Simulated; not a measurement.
# Tl2Rh3Cl2O5, r2SCAN: a self-consistent calculation at fixed positions

Program: an electronic-structure code (development build), plane waves with its own PAW datasets. The cell is a known structure type with other elements put in, then strained and with its atoms displaced. It was generated, and needn't be a real material.

## Input

Lengths are in Å, energies in eV and positions fractional. Keys for the starting density, mixing and convergence are left out.

```yaml
crystal:
  lattice:
    - [5.1e-05, 3.930549, -0.000229]
    - [3.930627, 5.1e-05, 1.0e-05]
    - [1.965309, 1.965967, -11.461733]
  atoms:
    - { symbol: Tl, position: [0.572231, 0.600962, 0.830574] }
    - { symbol: Tl, position: [0.443841, 0.381627, 0.169344] }
    - { symbol: Rh, position: [0.977934, 0.994987, 0.989913] }
    - { symbol: Rh, position: [0.156119, 0.197077, 0.66783] }
    - { symbol: Rh, position: [0.858901, 0.827311, 0.329576] }
    - { symbol: Cl, position: [0.68455, 0.68118, 0.588361] }
    - { symbol: Cl, position: [0.330668, 0.335117, 0.403628] }
    - { symbol: O, position: [0.514749, 0.51518, 0.000479] }
    - { symbol: O, position: [0.59784, 0.095714, 0.828074] }
    - { symbol: O, position: [0.090819, 0.609899, 0.810883] }
    - { symbol: O, position: [0.438716, 0.942797, 0.179732] }
    - { symbol: O, position: [0.944587, 0.413623, 0.185727] }
kpoints:
  mp_grid: { grid: [5, 5, 2], shift: [0.5, 0.5, 0.5] }
magnetization:
  spin_polarized: false
scf:
  occupations: { method: fermi_dirac }
  lower_state_search: "off"
hamiltonian:
  pseudopotentials: { kind: paw }
  xc: r2scan
basis:
  ecutwfc: 500
```

## Result

- Free energy: -47149.8369 eV per cell, -3929.1531 eV per atom (its zero depends on the PAW datasets)
- Energy extrapolated to zero smearing: -47149.5001 eV per cell
- Valence electrons: 121
- k-points at the start of the run: 25
- Spin: not polarised

Electrons near each atom are the smooth valence density's integral over a sphere (radii in Å: Tl 1.40, Rh 1.40, Cl 1.28, O 0.95). The spheres may overlap, only waves up to 11 Å⁻¹ are summed, and the values aren't ionic charges.

| Atom | Electrons |
|---|---|
| Tl 1 | 12.27 |
| Tl 2 | 12.63 |
| Rh 3 | 15.56 |
| Rh 4 | 15.60 |
| Rh 5 | 15.60 |
| Cl 6 | 6.15 |
| Cl 7 | 6.17 |
| O 8 | 5.76 |
| O 9 | 5.72 |
| O 10 | 5.72 |
| O 11 | 5.85 |
| O 12 | 5.71 |

Long-wave Fourier components of the smooth valence density, as its integral over the cell times exp(-iG·r), in electrons:

| h k l | d, Å | Re | Im |
|---|---|---|---|
| 0 0 1 | 11.462 | 16.9 | 0.53 |
| 0 0 2 | 5.731 | -16.4 | 1.95 |
| 0 1 0 | 3.874 | 0.73 | -0.83 |
| 1 0 1 | 3.874 | 2.46 | 3.71 |
| 0 1 1 | 3.874 | 5.67 | -0.83 |
| 1 0 0 | 3.874 | 2.84 | 2.53 |
| 0 0 3 | 3.821 | 7.83 | 3.47 |
| 1 0 2 | 3.495 | -10.9 | 4.29 |
| 0 1 -1 | 3.495 | -4.40 | 1.54 |
| 0 1 2 | 3.495 | -13.3 | 3.84 |
| 1 0 -1 | 3.495 | -11.2 | 2.26 |
| 1 0 3 | 2.984 | 23.0 | 1.94 |
| 0 1 -2 | 2.984 | 25.0 | -0.59 |
| 0 1 3 | 2.984 | 18.1 | 4.13 |

This state isn't known to be the ground state.
